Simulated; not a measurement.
# F6Ti2, PBE: a self-consistent calculation at fixed positions

Program: an electronic-structure code (development build), plane waves with its own PAW datasets. The cell matches entry 1540115 of the Crystallography Open Database, at 1.011 times its volume per atom.

## Input

Lengths are in Å, energies in eV and positions fractional. Keys for the starting density, mixing and convergence are left out.

```yaml
crystal:
  lattice:
    - [5.453647, 0.0, 0.0]
    - [-2.726824, 4.722998, 0.0]
    - [-2.726824, 1.574329, 4.56398]
  atoms:
    - { symbol: F, position: [0.8103, 0.75, 0.75] }
    - { symbol: F, position: [0.25, 0.3103, 0.75] }
    - { symbol: F, position: [0.6897, 0.1897, 0.75] }
    - { symbol: F, position: [0.1897, 0.25, 0.25] }
    - { symbol: F, position: [0.75, 0.6897, 0.25] }
    - { symbol: F, position: [0.3103, 0.8103, 0.25] }
    - { symbol: Ti, position: [0.0, 0.0, 0.0] }
    - { symbol: Ti, position: [0.5, 0.5, 0.5] }
kpoints:
  mp_grid: { grid: [4, 4, 4], shift: [0.0, 0.0, 0.0] }
magnetization:
  spin_polarized: false
scf:
  occupations: { method: methfessel_paxton, width: 0.2629 }
  lower_state_search: "off"
hamiltonian:
  pseudopotentials: { kind: paw }
  xc: pbe
basis:
  ecutwfc: 420
```

## Result

- Free energy: -9859.3290 eV per cell, -1232.4161 eV per atom (its zero depends on the PAW datasets)
- Energy extrapolated to zero smearing: -9859.3271 eV per cell
- Valence electrons: 66
- k-points at the start of the run: 13
- Spin: not polarised

Electrons near each atom are the smooth valence density's integral over a sphere (radii in Å: F 0.96, Ti 1.40). The spheres may overlap, only waves up to 11 Å⁻¹ are summed, and the values aren't ionic charges.

| Atom | Electrons |
|---|---|
| F 1 | 6.74 |
| F 2 | 6.74 |
| F 3 | 6.74 |
| F 4 | 6.74 |
| F 5 | 6.74 |
| F 6 | 6.74 |
| Ti 7 | 11.53 |
| Ti 8 | 11.53 |

Long-wave Fourier components of the smooth valence density, as its integral over the cell times exp(-iG·r), in electrons:

| h k l | d, Å | Re | Im |
|---|---|---|---|
| 1 0 -1 | 3.888 | 27.3 | 0.00 |
| 0 1 1 | 3.888 | 27.3 | 0.00 |
| 1 -1 0 | 3.888 | 27.3 | 0.00 |
| 0 1 -1 | 2.772 | 4.51 | 0.00 |
| 1 0 1 | 2.772 | 4.51 | 0.00 |
| 1 -1 -2 | 2.772 | 4.51 | 0.00 |
| 1 1 0 | 2.727 | 1.62 | 0.00 |
| 1 -2 -1 | 2.727 | 1.62 | 0.00 |
| 2 -1 -1 | 2.727 | 1.62 | 0.00 |
| 1 1 1 | 2.341 | -13.2 | 0.00 |
| 1 1 -1 | 2.341 | 13.2 | 0.00 |
| 1 -2 0 | 2.341 | -13.2 | 0.00 |
| 1 -2 -2 | 2.341 | 13.2 | 0.00 |
| 2 -1 0 | 2.341 | 13.2 | 0.00 |

This state isn't known to be the ground state.
